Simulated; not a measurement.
# Pr3InN, r2SCAN +U: a self-consistent calculation at fixed positions

Program: an electronic-structure code (development build), plane waves with its own PAW datasets. The cell matches entry 1533890 of the Crystallography Open Database, at 1.040 times its volume per atom.

## Input

Lengths are in Å, energies in eV and positions fractional. Keys for the starting density, mixing and convergence are left out.

```yaml
crystal:
  lattice:
    - [5.075105, 0.0, 0.0]
    - [0.0, 5.075105, 0.0]
    - [0.0, 0.0, 5.075105]
  symmetry: { detect: false, time_reversal: true }
  atoms:
    - { symbol: Pr, position: [0.5, 0.5, 0.0] }
    - { symbol: Pr, position: [0.0, 0.5, 0.5] }
    - { symbol: Pr, position: [0.5, 0.0, 0.5] }
    - { symbol: In, position: [0.0, 0.0, 0.0] }
    - { symbol: "N", position: [0.5, 0.5, 0.5] }
kpoints:
  mp_grid: { grid: [4, 4, 4], shift: [0.0, 0.0, 0.0] }
magnetization:
  spin_polarized: false
scf:
  occupations: { method: cold, width: 0.034 }
hamiltonian:
  pseudopotentials: { kind: paw }
  xc: r2scan
  hubbard:
    projectors: all-electron-ortho-atomic
    sites: [{ species: Pr, l: f, u_eff: 2.13 }]
basis:
  ecutwfc: 500
```

## Result

- Free energy: -26841.4541 eV per cell, -5368.2908 eV per atom (its zero depends on the PAW datasets)
- Energy extrapolated to zero smearing: -26841.4540 eV per cell
- Valence electrons: 57
- k-points at the start of the run: 36
- Spin: not polarised

Electrons near each atom are the smooth valence density's integral over a sphere (radii in Å: Pr 1.40, In 1.40, N 1.02). The spheres may overlap, only waves up to 11 Å⁻¹ are summed, and the values aren't ionic charges.

| Atom | Electrons |
|---|---|
| Pr 1 | 10.40 |
| Pr 2 | 10.40 |
| Pr 3 | 10.40 |
| In 4 | 11.48 |
| N 5 | 4.84 |

Eigenvalues of the Hubbard occupation matrices (for one spin):

- Pr 1 4f: 0.01 0.01 0.01 0.02 0.02 0.04 0.98
- Pr 2 4f: 0.01 0.01 0.01 0.02 0.02 0.04 0.99
- Pr 3 4f: 0.01 0.01 0.01 0.02 0.02 0.04 0.99

Long-wave Fourier components of the smooth valence density, as its integral over the cell times exp(-iG·r), in electrons:

| h k l | d, Å | Re | Im |
|---|---|---|---|
| 0 0 1 | 5.075 | -3.13 | 0.00 |
| 0 1 0 | 5.075 | -3.13 | 0.00 |
| 1 0 0 | 5.075 | -3.13 | 0.00 |
| 0 1 1 | 3.589 | 5.79 | 0.00 |
| 0 1 -1 | 3.589 | 5.79 | 0.00 |
| 1 0 1 | 3.589 | 5.79 | 0.00 |
| 1 0 -1 | 3.589 | 5.79 | 0.00 |
| 1 1 0 | 3.589 | 5.79 | 0.00 |
| 1 -1 0 | 3.589 | 5.79 | 0.00 |
| 1 1 1 | 2.930 | 20.0 | 0.00 |
| 1 1 -1 | 2.930 | 20.0 | 0.00 |
| 1 -1 1 | 2.930 | 20.0 | 0.00 |
| 1 -1 -1 | 2.930 | 20.0 | 0.00 |
| 0 0 2 | 2.538 | 22.2 | 0.00 |

This state isn't known to be the ground state.
